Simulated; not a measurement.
# Ga4N, a composed functional: a self-consistent calculation at fixed positions

Program: an electronic-structure code (development build), plane waves with its own PAW datasets. The cell is a known structure type with other elements put in, then strained and with its atoms displaced. It was generated, and needn't be a real material.

## Input

Lengths are in Å, energies in eV and positions fractional. Keys for the starting density, mixing and convergence are left out.

```yaml
crystal:
  lattice:
    - [4.221463, 0.021222, -0.005352]
    - [0.021222, 4.270949, 0.002573]
    - [-0.005352, 0.002573, 4.16999]
  atoms:
    - { symbol: Ga, position: [0.976987, 0.51226, 0.539879] }
    - { symbol: Ga, position: [0.481386, 0.022377, 0.510177] }
    - { symbol: Ga, position: [0.449736, 0.522435, 0.961228] }
    - { symbol: Ga, position: [0.965573, 0.953237, 0.027198] }
    - { symbol: "N", position: [0.488261, 0.451767, 0.529176] }
kpoints:
  mp_grid: { grid: [4, 4, 4], shift: [0.5, 0.0, 0.0] }
magnetization:
  spin_polarized: false
scf:
  occupations: { method: fermi_dirac, width: 0.0201 }
  lower_state_search: "off"
hamiltonian:
  pseudopotentials: { kind: paw }
  xc: { exchange: slater, correlation: pbe }
basis:
  ecutwfc: 420
```

## Result

- Free energy: -15055.9816 eV per cell, -3011.1963 eV per atom (its zero depends on the PAW datasets)
- Energy extrapolated to zero smearing: -15055.9778 eV per cell
- Valence electrons: 57
- k-points at the start of the run: 32
- Spin: not polarised

Electrons near each atom are the smooth valence density's integral over a sphere (radii in Å: Ga 1.40, N 1.02). The spheres may overlap, only waves up to 11 Å⁻¹ are summed, and the values aren't ionic charges.

| Atom | Electrons |
|---|---|
| Ga 1 | 12.15 |
| Ga 2 | 12.35 |
| Ga 3 | 12.41 |
| Ga 4 | 11.94 |
| N 5 | 4.94 |

Long-wave Fourier components of the smooth valence density, as its integral over the cell times exp(-iG·r), in electrons:

| h k l | d, Å | Re | Im |
|---|---|---|---|
| 0 1 0 | 4.271 | -4.28 | 2.72 |
| 1 0 0 | 4.221 | -3.79 | -1.02 |
| 0 0 1 | 4.170 | -4.04 | 4.73 |
| 1 1 0 | 3.017 | 1.86 | 6.84 |
| 1 -1 0 | 2.987 | 2.79 | -1.73 |
| 0 1 1 | 2.986 | 3.01 | -0.48 |
| 0 1 -1 | 2.982 | 2.55 | 11.2 |
| 1 0 -1 | 2.970 | 3.13 | 1.72 |
| 1 0 1 | 2.963 | 4.70 | -3.28 |
| 1 1 -1 | 2.446 | 27.4 | 5.81 |
| 1 1 1 | 2.443 | 27.9 | 3.18 |
| 1 -1 -1 | 2.432 | 27.5 | 8.72 |
| 1 -1 1 | 2.425 | 27.0 | 5.60 |
| 0 2 0 | 2.135 | 29.1 | 0.19 |

This state isn't known to be the ground state.
